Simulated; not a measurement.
# Zn2Al4O8, a composed functional: a self-consistent calculation at fixed positions

Program: an electronic-structure code (development build), plane waves with its own PAW datasets. The cell is strained, with displaced atoms. It was generated, and needn't be a real material.

## Input

Lengths are in Å, energies in eV and positions fractional. Keys for the starting density, mixing and convergence are left out.

```yaml
crystal:
  lattice:
    - [0.00922, 3.987785, 3.966854]
    - [3.954256, 0.001691, 3.974384]
    - [3.954279, 3.995338, 0.001667]
  atoms:
    - { symbol: Zn, position: [0.13217, 0.134636, 0.109946] }
    - { symbol: Zn, position: [0.887818, 0.879652, 0.875449] }
    - { symbol: Al, position: [0.500514, 0.512938, 0.471884] }
    - { symbol: Al, position: [0.994771, 0.508384, 0.501508] }
    - { symbol: Al, position: [0.509668, 0.483275, 0.988946] }
    - { symbol: Al, position: [0.508125, 0.022705, 0.465036] }
    - { symbol: O, position: [0.279237, 0.264767, 0.235871] }
    - { symbol: O, position: [0.290277, 0.698649, 0.756979] }
    - { symbol: O, position: [0.266705, 0.27672, 0.686378] }
    - { symbol: O, position: [0.737636, 0.291234, 0.722657] }
    - { symbol: O, position: [0.698624, 0.271914, 0.264007] }
    - { symbol: O, position: [0.745867, 0.706787, 0.747597] }
    - { symbol: O, position: [0.268599, 0.729197, 0.239035] }
    - { symbol: O, position: [0.74143, 0.726385, 0.293076] }
kpoints:
  mp_grid: { grid: [4, 4, 4], shift: [0.5, 0.5, 0.0] }
magnetization:
  spin_polarized: false
scf:
  occupations: { method: fermi_dirac }
  lower_state_search: "off"
hamiltonian:
  pseudopotentials: { kind: paw }
  xc:
    exchange: { pbe: { weight: 1.0, kappa: 0.491, mu: 0.2247 } }
    correlation: lyp
basis:
  ecutwfc: 420
```

## Result

- Free energy: -13322.6918 eV per cell, -951.6208 eV per atom (its zero depends on the PAW datasets)
- Energy extrapolated to zero smearing: -13322.6918 eV per cell
- Valence electrons: 84
- k-points at the start of the run: 32
- Spin: not polarised

Electrons near each atom are the smooth valence density's integral over a sphere (radii in Å: Zn 1.40, Al 1.40, O 0.95). The spheres may overlap, only waves up to 11 Å⁻¹ are summed, and the values aren't ionic charges.

| Atom | Electrons |
|---|---|
| Zn 1 | 12.22 |
| Zn 2 | 12.15 |
| Al 3 | 4.56 |
| Al 4 | 4.35 |
| Al 5 | 4.83 |
| Al 6 | 4.07 |
| O 7 | 5.96 |
| O 8 | 5.90 |
| O 9 | 5.94 |
| O 10 | 5.93 |
| O 11 | 6.00 |
| O 12 | 5.91 |
| O 13 | 5.90 |
| O 14 | 5.95 |

Long-wave Fourier components of the smooth valence density, as the integral over the cell of the density times exp(-iG·r), in electrons:

| h k l | d, Å | Re | Im |
|---|---|---|---|
| 1 1 1 | 4.589 | -6.00 | 1.07 |
| 0 1 0 | 4.586 | 2.87 | -0.99 |
| 0 0 1 | 4.586 | 8.15 | 0.10 |
| 1 0 0 | 4.575 | 5.47 | -0.69 |
| 1 0 1 | 3.991 | 0.66 | -0.36 |
| 1 1 0 | 3.970 | 0.63 | 0.90 |
| 0 1 1 | 3.950 | 0.87 | -0.81 |
| 0 1 -1 | 2.817 | 17.2 | 2.41 |
| 2 1 1 | 2.812 | -17.1 | 2.53 |
| 1 1 2 | 2.811 | -17.2 | 0.78 |
| 1 -1 0 | 2.804 | 17.6 | -1.96 |
| 1 2 1 | 2.803 | -17.0 | 1.11 |
| 1 0 -1 | 2.797 | 17.1 | -4.40 |
| 1 0 2 | 2.405 | -10.1 | -0.74 |

This state isn't known to be the ground state.
